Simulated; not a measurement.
# Sc2Cd6, PBE: a self-consistent calculation at fixed positions

Program: an electronic-structure code (development build), plane waves with its own PAW datasets. The cell is a crystal's, with a point defect. It was generated, and needn't be a real material.

## Input

Lengths are in Å, energies in eV and positions fractional. Keys for the starting density, mixing and convergence are left out.

```yaml
crystal:
  lattice:
    - [3.082423, 5.514999, 0.05912]
    - [-3.123114, 5.538492, 0.081845]
    - [-0.017422, 0.062396, 4.868031]
  atoms:
    - { symbol: Sc, position: [0.322297, 0.29521, 0.203627] }
    - { symbol: Cd, position: [0.619051, 0.718497, 0.73526] }
    - { symbol: Cd, position: [0.795916, 0.797611, 0.2576] }
    - { symbol: Cd, position: [0.105358, 0.640929, 0.726731] }
    - { symbol: Cd, position: [0.439067, 0.743001, 0.311018] }
    - { symbol: Cd, position: [0.160802, 0.18328, 0.660255] }
    - { symbol: Sc, position: [0.813575, 0.352918, 0.201837] }
    - { symbol: Cd, position: [0.639927, 0.211728, 0.756901] }
kpoints:
  mp_grid: { grid: [4, 4, 4], shift: [0.5, 0.0, 0.5] }
magnetization:
  spin_polarized: false
scf:
  occupations: { method: fermi_dirac }
  lower_state_search: "off"
hamiltonian:
  pseudopotentials: { kind: paw }
  xc: pbe
basis:
  ecutwfc: 420
```

## Result

- Free energy: -53795.4688 eV per cell, -6724.4336 eV per atom (its zero depends on the PAW datasets)
- Energy extrapolated to zero smearing: -53795.3876 eV per cell
- Valence electrons: 142
- k-points at the start of the run: 32
- Spin: not polarised

Electrons near each atom are the smooth valence density's integral over a sphere (radii in Å: Sc 1.40, Cd 1.40). The spheres may overlap, only waves up to 11 Å⁻¹ are summed, and the values aren't ionic charges.

| Atom | Electrons |
|---|---|
| Sc 1 | 9.59 |
| Cd 2 | 19.04 |
| Cd 3 | 19.01 |
| Cd 4 | 18.80 |
| Cd 5 | 19.20 |
| Cd 6 | 18.93 |
| Sc 7 | 9.71 |
| Cd 8 | 18.84 |

Long-wave Fourier components of the smooth valence density, as its integral over the cell times exp(-iG·r), in electrons:

| h k l | d, Å | Re | Im |
|---|---|---|---|
| 1 1 0 | 5.525 | -18.3 | -5.87 |
| 0 1 0 | 5.428 | -6.80 | 16.0 |
| 1 0 0 | 5.394 | -12.5 | 10.2 |
| 0 0 1 | 4.867 | -14.4 | 15.7 |
| 1 1 1 | 3.699 | -5.88 | 12.7 |
| 0 1 1 | 3.658 | 12.8 | -7.66 |
| 1 0 1 | 3.625 | 7.02 | 16.2 |
| 1 1 -1 | 3.607 | 12.8 | 8.34 |
| 1 0 -1 | 3.602 | -7.99 | 2.30 |
| 0 1 -1 | 3.590 | -19.3 | -5.12 |
| 1 2 0 | 3.178 | 2.34 | -15.1 |
| 2 1 0 | 3.157 | -14.4 | 18.5 |
| 1 -1 0 | 3.103 | 8.33 | 11.3 |
| 2 2 0 | 2.763 | -32.7 | 2.55 |

This state isn't known to be the ground state.
